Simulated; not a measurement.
# S8CdMo6, a composed functional: a self-consistent calculation at fixed positions

Program: an electronic-structure code (development build), plane waves with its own PAW datasets. The cell is a known structure type with other elements put in, at an estimated volume. It was generated, and needn't be a real material.

## Input

Lengths are in Å, energies in eV and positions fractional. Keys for the starting density, mixing and convergence are left out.

```yaml
crystal:
  lattice:
    - [4.580556, 2.644581, 3.798704]
    - [-4.580556, 2.644581, 3.798704]
    - [0.0, -5.289173, 3.798704]
  atoms:
    - { symbol: S, position: [0.243, 0.243, 0.243] }
    - { symbol: S, position: [0.757, 0.757, 0.757] }
    - { symbol: S, position: [0.3827, 0.1233, 0.7435] }
    - { symbol: S, position: [0.7435, 0.3827, 0.1233] }
    - { symbol: S, position: [0.1233, 0.7435, 0.3827] }
    - { symbol: S, position: [0.6173, 0.8767, 0.2565] }
    - { symbol: S, position: [0.2565, 0.6173, 0.8767] }
    - { symbol: S, position: [0.8767, 0.2565, 0.6173] }
    - { symbol: Cd, position: [0.0, 0.0, 0.0] }
    - { symbol: Mo, position: [0.228, 0.4144, 0.5627] }
    - { symbol: Mo, position: [0.5627, 0.228, 0.4144] }
    - { symbol: Mo, position: [0.4144, 0.5627, 0.228] }
    - { symbol: Mo, position: [0.772, 0.5856, 0.4373] }
    - { symbol: Mo, position: [0.4373, 0.772, 0.5856] }
    - { symbol: Mo, position: [0.5856, 0.4373, 0.772] }
kpoints:
  mp_grid: { grid: [3, 3, 3], shift: [0.0, 0.0, 0.0] }
magnetization:
  spin_polarized: false
scf:
  occupations: { method: fermi_dirac }
  lower_state_search: "off"
hamiltonian:
  pseudopotentials: { kind: paw }
  xc: { exchange: r2scan, correlation: pbe }
basis:
  ecutwfc: 500
```

## Result

- Free energy: -45329.1964 eV per cell, -3021.9464 eV per atom (its zero depends on the PAW datasets)
- Energy extrapolated to zero smearing: -45329.0488 eV per cell
- Valence electrons: 152
- k-points at the start of the run: 6
- Spin: not polarised

Electrons near each atom are the smooth valence density's integral over a sphere (radii in Å: S 1.32, Cd 1.40, Mo 1.40). The spheres may overlap, only waves up to 11 Å⁻¹ are summed, and the values aren't ionic charges.

| Atom | Electrons |
|---|---|
| S 1 | 5.62 |
| S 2 | 5.62 |
| S 3 | 5.56 |
| S 4 | 5.56 |
| S 5 | 5.56 |
| S 6 | 5.56 |
| S 7 | 5.56 |
| S 8 | 5.56 |
| Cd 9 | 18.39 |
| Mo 10 | 12.97 |
| Mo 11 | 12.97 |
| Mo 12 | 12.97 |
| Mo 13 | 12.97 |
| Mo 14 | 12.97 |
| Mo 15 | 12.97 |

Long-wave Fourier components of the smooth valence density, as its integral over the cell times exp(-iG·r), in electrons:

| h k l | d, Å | Re | Im |
|---|---|---|---|
| 0 0 1 | 6.511 | -22.1 | 0.00 |
| 0 1 0 | 6.511 | -22.1 | 0.00 |
| 1 0 0 | 6.511 | -22.1 | 0.00 |
| 0 1 1 | 4.628 | 24.4 | 0.00 |
| 1 0 1 | 4.628 | 24.4 | 0.00 |
| 1 1 0 | 4.628 | 24.4 | 0.00 |
| 1 -1 0 | 4.581 | 23.2 | 0.00 |
| 0 1 -1 | 4.581 | 23.2 | 0.00 |
| 1 0 -1 | 4.581 | 23.2 | 0.00 |
| 1 1 1 | 3.799 | 29.7 | 0.00 |
| 1 -1 1 | 3.746 | 18.6 | 0.00 |
| 1 -1 -1 | 3.746 | 18.6 | 0.00 |
| 1 1 -1 | 3.746 | 18.6 | 0.00 |
| 0 0 2 | 3.256 | 6.62 | 0.00 |

This state isn't known to be the ground state.
